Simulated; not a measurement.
# Sn2Ca5GdH4, PBE: a self-consistent calculation at fixed positions

Program: an electronic-structure code (development build), plane waves with its own PAW datasets. The cell is a crystal's, with a point defect. It was generated, and needn't be a real material.

## Input

Lengths are in Å, energies in eV and positions fractional. Keys for the starting density, mixing and convergence are left out.

```yaml
crystal:
  lattice:
    - [4.550067, 5.518169, 0.079127]
    - [4.661368, -5.604951, 0.042883]
    - [-0.071836, -0.016638, -5.38494]
  atoms:
    - { symbol: Sn, position: [0.704367, 0.329784, 0.749948] }
    - { symbol: Sn, position: [0.289144, 0.709829, 0.238886] }
    - { symbol: Ca, position: [0.066731, 0.828904, 0.76145] }
    - { symbol: Ca, position: [0.884898, 0.116084, 0.256688] }
    - { symbol: Ca, position: [0.596534, 0.795652, 0.788856] }
    - { symbol: Gd, position: [0.378685, 0.184522, 0.256576] }
    - { symbol: Ca, position: [0.811377, 0.604288, 0.228094] }
    - { symbol: Ca, position: [0.158339, 0.391856, 0.761672] }
    - { symbol: H, position: [0.153779, 0.146473, 0.011185] }
    - { symbol: H, position: [0.82138, 0.853364, 0.430605] }
    - { symbol: H, position: [0.868458, 0.890296, 0.005388] }
    - { symbol: H, position: [0.130908, 0.132221, 0.510083] }
kpoints:
  mp_grid: { grid: [3, 3, 4], shift: [0.5, 0.0, 0.5] }
magnetization:
  spin_polarized: false
scf:
  occupations: { method: fermi_dirac }
  lower_state_search: "off"
hamiltonian:
  pseudopotentials: { kind: paw }
  xc: pbe
basis:
  ecutwfc: 420
```

## Result

- Free energy: -30527.6021 eV per cell, -2543.9668 eV per atom (its zero depends on the PAW datasets)
- Energy extrapolated to zero smearing: -30527.1239 eV per cell
- Valence electrons: 100
- k-points at the start of the run: 18
- Spin: not polarised

Electrons near each atom are the smooth valence density's integral over a sphere (radii in Å: Sn 1.40, Ca 1.40, Gd 1.40, H 0.66). The spheres may overlap, only waves up to 11 Å⁻¹ are summed, and the values aren't ionic charges.

| Atom | Electrons |
|---|---|
| Sn 1 | 12.25 |
| Sn 2 | 12.25 |
| Ca 3 | 8.46 |
| Ca 4 | 8.50 |
| Ca 5 | 8.39 |
| Gd 6 | 15.83 |
| Ca 7 | 8.47 |
| Ca 8 | 8.43 |
| H 9 | 0.69 |
| H 10 | 0.68 |
| H 11 | 0.70 |
| H 12 | 0.68 |

Long-wave Fourier components of the smooth valence density, as its integral over the cell times exp(-iG·r), in electrons:

| h k l | d, Å | Re | Im |
|---|---|---|---|
| 0 1 0 | 7.162 | -0.84 | -3.56 |
| 1 0 0 | 7.025 | -0.50 | -3.14 |
| 1 -1 0 | 5.561 | -2.69 | -8.61 |
| 0 0 1 | 5.383 | 4.13 | -7.44 |
| 1 1 0 | 4.604 | 2.35 | 1.38 |
| 0 1 -1 | 4.338 | 0.27 | 11.7 |
| 1 0 -1 | 4.325 | 13.0 | -5.19 |
| 0 1 1 | 4.270 | -2.21 | -4.33 |
| 1 0 1 | 4.223 | -13.1 | 6.16 |
| 1 -1 -1 | 3.881 | 5.97 | 3.50 |
| 1 -1 1 | 3.855 | -5.76 | -1.28 |
| 0 2 0 | 3.581 | -27.1 | -2.89 |
| 1 1 -1 | 3.546 | -2.80 | -5.24 |
| 2 0 0 | 3.513 | -16.3 | 5.46 |

This state isn't known to be the ground state.
